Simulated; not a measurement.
# Be2Li2P2, B3LYP: a self-consistent calculation at fixed positions

Program: an electronic-structure code (development build), plane waves with its own PAW datasets. The cell is strained, with displaced atoms. It was generated, and needn't be a real material.

## Input

Lengths are in Å, energies in eV and positions fractional. Keys for the starting density, mixing and convergence are left out.

```yaml
crystal:
  lattice:
    - [3.670854, 0.016767, -0.000213]
    - [0.016767, 3.565566, -0.011424]
    - [-0.000356, -0.019052, 6.055313]
  atoms:
    - { symbol: Be, position: [0.944958, 0.04957, 0.982235] }
    - { symbol: Be, position: [0.540251, 0.529001, 0.016759] }
    - { symbol: Li, position: [0.547681, 0.044782, 0.656725] }
    - { symbol: Li, position: [0.02456, 0.531237, 0.35768] }
    - { symbol: P, position: [0.464029, 0.035683, 0.234627] }
    - { symbol: P, position: [0.928298, 0.484062, 0.807023] }
kpoints:
  mp_grid: { grid: [3, 4, 2], shift: [0, 0, 0] }
magnetization:
  spin_polarized: false
scf:
  occupations: { method: cold, width: 0.0272 }
hamiltonian:
  pseudopotentials: { kind: paw }
  xc: b3lyp
basis:
  ecutwfc: 420
```

## Result

The hybrid ran on the mesh above. Its free energy and density were then corrected to a 5×5×3 mesh, by adding the change that a BLYP run showed between the two meshes.

- Free energy: -2120.4692 eV per cell, -353.4115 eV per atom (its zero depends on the PAW datasets)
- Valence electrons: 20
- k-points at the start of the run: 14
- Spin: not polarised

Electrons near each atom are the smooth valence density's integral over a sphere (radii in Å: Be 1.31, Li 1.40, P 1.39). The spheres may overlap, only waves up to 11 Å⁻¹ are summed, and the values aren't ionic charges.

| Atom | Electrons |
|---|---|
| Be 1 | 2.41 |
| Be 2 | 2.41 |
| Li 3 | 2.88 |
| Li 4 | 2.74 |
| P 5 | 4.74 |
| P 6 | 5.07 |

Long-wave Fourier components of the smooth valence density, as the integral over the cell of the density times exp(-iG·r), in electrons:

| h k l | d, Å | Re | Im |
|---|---|---|---|
| 0 0 1 | 6.055 | 1.74 | -0.12 |
| 1 0 0 | 3.671 | -0.16 | 1.47 |
| 0 1 0 | 3.565 | -0.16 | -1.17 |
| 1 0 -1 | 3.139 | 2.40 | -0.40 |
| 1 0 1 | 3.139 | -1.81 | 1.53 |
| 0 1 -1 | 3.081 | -0.94 | 0.63 |
| 0 1 1 | 3.064 | 0.14 | -0.91 |
| 0 0 2 | 3.028 | -3.34 | 1.03 |
| 1 1 0 | 2.570 | -4.61 | 0.63 |
| 1 -1 0 | 2.546 | -5.01 | -0.80 |
| 1 1 -1 | 2.369 | 1.64 | -1.43 |
| 1 1 1 | 2.361 | 2.00 | -0.92 |
| 1 -1 1 | 2.351 | 1.78 | -0.12 |
| 1 -1 -1 | 2.343 | 2.11 | 0.12 |

This state isn't known to be the ground state.
